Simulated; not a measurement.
# Ga4Br4Te4, a composed functional: a self-consistent calculation at fixed positions

Program: an electronic-structure code (development build), plane waves with its own PAW datasets. The cell is a known structure type with other elements put in, then strained and with its atoms displaced. It was generated, and needn't be a real material.

## Input

Lengths are in Å, energies in eV and positions fractional. Keys for the starting density, mixing and convergence are left out.

```yaml
crystal:
  lattice:
    - [6.113547, 0.116001, -0.006378]
    - [0.286751, 14.892153, -0.35195]
    - [-0.004449, -0.099313, 4.227435]
  atoms:
    - { symbol: Ga, position: [0.008074, 0.323517, 0.01975] }
    - { symbol: Ga, position: [0.989282, 0.681491, 0.982974] }
    - { symbol: Ga, position: [0.541738, 0.183778, 0.542613] }
    - { symbol: Ga, position: [0.471687, 0.807295, 0.585013] }
    - { symbol: Br, position: [0.257524, 0.429427, 0.977725] }
    - { symbol: Br, position: [0.719149, 0.569837, 0.068111] }
    - { symbol: Br, position: [0.803311, 0.069884, 0.519496] }
    - { symbol: Br, position: [0.208103, 0.944234, 0.52773] }
    - { symbol: Te, position: [0.296314, 0.168901, 0.998542] }
    - { symbol: Te, position: [0.786887, 0.851518, 0.955143] }
    - { symbol: Te, position: [0.721203, 0.345487, 0.567709] }
    - { symbol: Te, position: [0.258818, 0.67707, 0.484577] }
kpoints:
  mp_grid: { grid: [3, 2, 4], shift: [0.5, 0.0, 0.5] }
magnetization:
  spin_polarized: false
scf:
  occupations: { method: fermi_dirac }
  lower_state_search: "off"
hamiltonian:
  pseudopotentials: { kind: paw }
  xc: { exchange: pbe, correlation: lyp }
basis:
  ecutwfc: 420
```

## Result

- Free energy: -54174.1504 eV per cell, -4514.5125 eV per atom (its zero depends on the PAW datasets)
- Energy extrapolated to zero smearing: -54174.1490 eV per cell
- Valence electrons: 144
- k-points at the start of the run: 12
- Spin: not polarised

Electrons near each atom are the smooth valence density's integral over a sphere (radii in Å: Ga 1.40, Br 1.40, Te 1.40). The spheres may overlap, only waves up to 11 Å⁻¹ are summed, and the values aren't ionic charges.

| Atom | Electrons |
|---|---|
| Ga 1 | 12.04 |
| Ga 2 | 11.93 |
| Ga 3 | 12.19 |
| Ga 4 | 12.00 |
| Br 5 | 6.14 |
| Br 6 | 6.03 |
| Br 7 | 6.11 |
| Br 8 | 6.04 |
| Te 9 | 14.15 |
| Te 10 | 14.05 |
| Te 11 | 14.11 |
| Te 12 | 14.23 |

Long-wave Fourier components of the smooth valence density, as its integral over the cell times exp(-iG·r), in electrons:

| h k l | d, Å | Re | Im |
|---|---|---|---|
| 0 1 0 | 14.872 | 0.12 | -0.14 |
| 0 2 0 | 7.436 | -41.4 | 2.35 |
| 1 0 0 | 6.110 | -1.52 | 0.95 |
| 1 1 0 | 5.729 | -8.50 | 6.43 |
| 1 -1 0 | 5.577 | -16.3 | -6.08 |
| 0 3 0 | 4.957 | 2.68 | -3.76 |
| 1 2 0 | 4.812 | -19.8 | 10.1 |
| 1 -2 0 | 4.635 | 29.6 | -1.07 |
| 0 0 1 | 4.224 | 1.94 | 15.2 |
| 0 1 -1 | 4.114 | -6.80 | -6.84 |
| 0 1 1 | 4.014 | -8.80 | 3.32 |
| 1 3 0 | 3.924 | 32.1 | -0.78 |
| 1 -3 0 | 3.780 | 41.4 | -2.46 |
| 0 2 -1 | 3.749 | 10.6 | 10.1 |

This state isn't known to be the ground state.
